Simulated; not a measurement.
# TaCuN2, r2SCAN: a self-consistent calculation at fixed positions

Program: an electronic-structure code (development build), plane waves with its own PAW datasets. The cell matches entry 4030363 of the Crystallography Open Database, at 0.996 times its volume per atom.

## Input

Lengths are in Å, energies in eV and positions fractional. Keys for the starting density, mixing and convergence are left out.

```yaml
crystal:
  lattice:
    - [1.56567694, 0.90394877, 5.80405827]
    - [-1.56567694, 0.90394877, 5.80405827]
    - [0.0, -1.80788756, 5.80405827]
  atoms:
    - { symbol: Ta, position: [0.5, 0.5, 0.5] }
    - { symbol: Cu, position: [0.0, 0.0, 0.0] }
    - { symbol: "N", position: [0.119, 0.119, 0.119] }
    - { symbol: "N", position: [0.881, 0.881, 0.881] }
kpoints:
  mp_grid: { grid: [7, 7, 7], shift: [0.0, 0.0, 0.0] }
magnetization:
  spin_polarized: false
scf:
  occupations: { method: fermi_dirac, width: 0.0413 }
  lower_state_search: "off"
hamiltonian:
  pseudopotentials: { kind: paw }
  xc: r2scan
basis:
  ecutwfc: 500
```

## Result

- Free energy: -17346.4077 eV per cell, -4336.6019 eV per atom (its zero depends on the PAW datasets)
- Energy extrapolated to zero smearing: -17346.4077 eV per cell
- Valence electrons: 42
- k-points at the start of the run: 44
- Spin: not polarised

Electrons near each atom are the smooth valence density's integral over a sphere (radii in Å: Ta 1.40, Cu 1.40, N 1.02). The spheres may overlap, only waves up to 11 Å⁻¹ are summed, and the values aren't ionic charges.

| Atom | Electrons |
|---|---|
| Ta 1 | 12.20 |
| Cu 2 | 18.37 |
| N 3 | 5.26 |
| N 4 | 5.26 |

Long-wave Fourier components of the smooth valence density, as its integral over the cell times exp(-iG·r), in electrons:

| h k l | d, Å | Re | Im |
|---|---|---|---|
| 1 1 1 | 5.804 | 1.33 | 0.00 |
| 2 2 2 | 2.902 | 19.1 | 0.00 |
| 0 1 0 | 2.679 | 12.8 | 0.00 |
| 1 0 0 | 2.679 | 12.8 | 0.00 |
| 0 0 1 | 2.679 | 12.8 | 0.00 |
| 0 1 1 | 2.589 | 19.3 | 0.00 |
| 1 0 1 | 2.589 | 19.3 | 0.00 |
| 1 1 0 | 2.589 | 19.3 | 0.00 |
| 1 1 2 | 2.302 | 11.9 | 0.00 |
| 1 2 1 | 2.302 | 11.9 | 0.00 |
| 2 1 1 | 2.302 | 11.9 | 0.00 |
| 1 2 2 | 2.140 | 4.05 | 0.00 |
| 2 1 2 | 2.140 | 4.05 | 0.00 |
| 2 2 1 | 2.140 | 4.05 | 0.00 |

This state isn't known to be the ground state.
